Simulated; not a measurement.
# Th2Br8, Hartree-Fock: a self-consistent calculation at fixed positions

Program: an electronic-structure code (development build), plane waves with its own PAW datasets. The cell is strained, with displaced atoms. It was generated, and needn't be a real material.

## Input

Lengths are in Å, energies in eV and positions fractional. Keys for the starting density, mixing and convergence are left out.

```yaml
crystal:
  lattice:
    - [-4.241377, 4.600033, 4.051332]
    - [4.315267, -4.449822, 3.965734]
    - [4.217783, 4.426228, -3.882861]
  atoms:
    - { symbol: Th, position: [0.134782, 0.895207, 0.255891] }
    - { symbol: Th, position: [0.844376, 0.115732, 0.747886] }
    - { symbol: Br, position: [0.3409, 0.780793, 0.570481] }
    - { symbol: Br, position: [0.787707, 0.744203, 0.45279] }
    - { symbol: Br, position: [0.768421, 0.793693, 0.943313] }
    - { symbol: Br, position: [0.785299, 0.33573, 0.059363] }
    - { symbol: Br, position: [0.645401, 0.209595, 0.456544] }
    - { symbol: Br, position: [0.196242, 0.639335, 0.925603] }
    - { symbol: Br, position: [0.268616, 0.210836, 0.066162] }
    - { symbol: Br, position: [0.228838, 0.262561, 0.589034] }
kpoints:
  mp_grid: { grid: [2, 2, 2], shift: [0, 0, 0] }
magnetization:
  spin_polarized: false
scf:
  occupations: { method: fermi_dirac }
hamiltonian:
  pseudopotentials: { kind: paw }
  xc: hf
basis:
  ecutwfc: 420
```

## Result

The hybrid ran on the mesh above. Its free energy and density were then corrected to a 3×3×3 mesh, by adding the change that a PBE run showed between the two meshes.

- Free energy: -48124.6727 eV per cell, -4812.4673 eV per atom (its zero depends on the PAW datasets)
- Valence electrons: 80
- k-points at the start of the run: 8
- Spin: not polarised

Electrons near each atom are the smooth valence density's integral over a sphere (radii in Å: Th 1.40, Br 1.40). The spheres may overlap, only waves up to 11 Å⁻¹ are summed, and the values aren't ionic charges.

| Atom | Electrons |
|---|---|
| Th 1 | 8.23 |
| Th 2 | 8.31 |
| Br 3 | 6.21 |
| Br 4 | 6.29 |
| Br 5 | 6.29 |
| Br 6 | 6.32 |
| Br 7 | 6.27 |
| Br 8 | 6.25 |
| Br 9 | 6.21 |
| Br 10 | 6.30 |

Long-wave Fourier components of the smooth valence density, as its integral over the cell times exp(-iG·r), in electrons:

| h k l | d, Å | Re | Im |
|---|---|---|---|
| 1 -1 0 | 6.217 | 0.15 | -1.42 |
| 0 0 1 | 6.181 | -0.37 | 2.50 |
| 1 0 0 | 6.105 | 8.89 | 0.36 |
| 0 1 0 | 5.897 | 10.9 | -0.90 |
| 0 1 -1 | 5.882 | -8.74 | -0.07 |
| 1 0 -1 | 5.785 | 11.6 | 0.38 |
| 1 -1 1 | 4.511 | -17.0 | -1.55 |
| 1 -1 -1 | 4.266 | 16.3 | 1.42 |
| 1 1 -1 | 4.006 | 2.82 | 0.66 |
| 1 0 1 | 3.624 | 2.12 | -0.04 |
| 2 -1 0 | 3.612 | 0.10 | -0.89 |
| 1 -2 1 | 3.543 | -2.06 | -1.32 |
| 0 1 1 | 3.514 | -2.05 | -1.27 |
| 0 1 -2 | 3.505 | 2.64 | 1.03 |

This state isn't known to be the ground state.
